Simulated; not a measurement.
# Lu2P2O8, PBE with spin-orbit coupling: a self-consistent calculation at fixed positions

Program: an electronic-structure code (development build), plane waves with its own PAW datasets. The cell matches entry 9001661 of the Crystallography Open Database, at 1.049 times its volume per atom.

## Input

Lengths are in Å, energies in eV and positions fractional. Keys for the starting density, mixing and convergence are left out.

```yaml
crystal:
  lattice:
    - [-3.44613, 3.44613, 3.021333]
    - [3.44613, -3.44613, 3.021333]
    - [3.44613, 3.44613, -3.021333]
  atoms:
    - { symbol: Lu, position: [0.875, 0.125, 0.75] }
    - { symbol: Lu, position: [0.125, 0.875, 0.25] }
    - { symbol: P, position: [0.625, 0.375, 0.25] }
    - { symbol: P, position: [0.375, 0.625, 0.75] }
    - { symbol: O, position: [0.2873, 0.2138, 0.0735] }
    - { symbol: O, position: [0.2138, 0.6403, 0.9265] }
    - { symbol: O, position: [0.6403, 0.2138, 0.4265] }
    - { symbol: O, position: [0.2138, 0.2873, 0.5735] }
    - { symbol: O, position: [0.7127, 0.7862, 0.9265] }
    - { symbol: O, position: [0.7862, 0.7127, 0.4265] }
    - { symbol: O, position: [0.3597, 0.7862, 0.5735] }
    - { symbol: O, position: [0.7862, 0.3597, 0.0735] }
kpoints:
  mp_grid: { grid: [4, 4, 4], shift: [0.5, 0.5, 0.5] }
magnetization:
  noncollinear: true
  spin_orbit: true
scf:
  occupations: { method: fermi_dirac, width: 0.1458 }
hamiltonian:
  pseudopotentials: { kind: paw_fr }
  xc: pbe
basis:
  ecutwfc: 420
```

## Result

- Free energy: -35565.7274 eV per cell, -2963.8106 eV per atom (its zero depends on the PAW datasets)
- Energy extrapolated to zero smearing: -35565.7274 eV per cell
- Valence electrons: 108
- k-points at the start of the run: 11
- Spin: spinor wavefunctions, with every site's spin moment under 0.01 μB

Electrons near each atom are the smooth valence density's integral over a sphere (radii in Å: Lu 1.40, P 1.39, O 0.95). The spheres may overlap, only waves up to 11 Å⁻¹ are summed, and the values aren't ionic charges.

| Atom | Electrons |
|---|---|
| Lu 1 | 22.88 |
| Lu 2 | 22.88 |
| P 3 | 9.40 |
| P 4 | 9.40 |
| O 5 | 5.91 |
| O 6 | 5.91 |
| O 7 | 5.91 |
| O 8 | 5.91 |
| O 9 | 5.91 |
| O 10 | 5.91 |
| O 11 | 5.91 |
| O 12 | 5.91 |

Long-wave Fourier components of the smooth valence density, as its integral over the cell times exp(-iG·r), in electrons:

| h k l | d, Å | Re | Im |
|---|---|---|---|
| 0 1 0 | 4.544 | 20.5 | 0.00 |
| 0 1 -1 | 4.544 | -20.5 | 0.00 |
| 1 0 0 | 4.544 | 20.5 | 0.00 |
| 1 0 -1 | 4.544 | 20.5 | 0.00 |
| 1 -1 1 | 3.446 | -48.5 | 0.00 |
| 1 -1 -1 | 3.446 | 48.5 | 0.00 |
| 0 1 1 | 2.746 | 11.7 | 0.00 |
| 0 1 -2 | 2.746 | -11.7 | 0.00 |
| 1 0 1 | 2.746 | -11.7 | 0.00 |
| 1 0 -2 | 2.746 | -11.7 | 0.00 |
| 1 -2 0 | 2.746 | -11.7 | 0.00 |
| 1 -2 1 | 2.746 | -11.7 | 0.00 |
| 2 -1 0 | 2.746 | -11.7 | 0.00 |
| 2 -1 -1 | 2.746 | 11.7 | 0.00 |

This state isn't known to be the ground state.
